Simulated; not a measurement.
# Cu2Se2, a composed functional: a self-consistent calculation at fixed positions

Program: an electronic-structure code (development build), plane waves with its own PAW datasets. The cell is a known structure type with other elements put in, at an estimated volume. It was generated, and needn't be a real material.

## Input

Lengths are in Å, energies in eV and positions fractional. Keys for the starting density, mixing and convergence are left out.

```yaml
crystal:
  lattice:
    - [1.990129, 3.447002, 0.0]
    - [-1.990129, 3.447002, 0.0]
    - [0.0, 0.0, 6.490256]
  atoms:
    - { symbol: Cu, position: [0.33333, 0.33334, 0.0], spin: 1.0 }
    - { symbol: Cu, position: [0.66666, 0.66667, 0.5], spin: -1.0 }
    - { symbol: Se, position: [0.33333, 0.33334, 0.37679], spin: 0.0 }
    - { symbol: Se, position: [0.66666, 0.66667, 0.87679], spin: 0.0 }
kpoints:
  mp_grid: { grid: [3, 3, 2], shift: [0, 0, 0] }
magnetization:
  spin_polarized: true
scf:
  occupations: { method: methfessel_paxton, width: 0.2634 }
hamiltonian:
  pseudopotentials: { kind: paw }
  xc: { exchange: pbe, correlation: pbe, exx: { coeff: 0.051 } }
basis:
  ecutwfc: 420
```

## Result

The hybrid ran on the mesh above. Its free energy and density were then corrected to a 5×5×3 mesh, by adding the change that a PBE run showed between the two meshes.

- Free energy: -24188.9775 eV per cell, -6047.2444 eV per atom (its zero depends on the PAW datasets)
- Valence electrons: 70
- k-points at the start of the run: 6
- Spin: collinear
- Total spin moment of the cell: about 0.2 μB

Electrons near each atom are the smooth valence density's integral over a sphere (radii in Å: Cu 1.40, Se 1.40). The spheres may overlap, only waves up to 11 Å⁻¹ are summed, and the values aren't ionic charges. The spin moments are the program's own, from other spheres that don't overlap.

| Atom | Electrons | Spin moment, μB |
|---|---|---|
| Cu 1 | 18.46 | 0.04 |
| Cu 2 | 18.46 | 0.04 |
| Se 3 | 14.97 | 0.04 |
| Se 4 | 14.97 | 0.04 |

Long-wave Fourier components of the smooth valence density, as its integral over the cell times exp(-iG·r), in electrons:

| h k l | d, Å | Re | Im |
|---|---|---|---|
| 0 1 0 | 3.447 | -27.1 | 0.00 |
| 1 0 0 | 3.447 | -27.1 | 0.00 |
| 1 1 0 | 3.447 | -27.1 | 0.00 |
| 0 0 2 | 3.245 | 30.5 | 22.7 |
| 0 1 1 | 3.044 | -13.2 | -11.8 |
| 0 1 -1 | 3.044 | 13.2 | -11.8 |
| 1 0 1 | 3.044 | -13.2 | -11.8 |
| 1 0 -1 | 3.044 | 13.2 | -11.8 |
| 1 1 1 | 3.044 | 13.2 | 11.8 |
| 1 1 -1 | 3.044 | -13.2 | 11.8 |
| 0 1 2 | 2.363 | -13.0 | -9.06 |
| 0 1 -2 | 2.363 | -13.0 | 9.06 |
| 1 0 2 | 2.363 | -13.0 | -9.06 |
| 1 0 -2 | 2.363 | -13.0 | 9.06 |

This state isn't known to be the ground state.
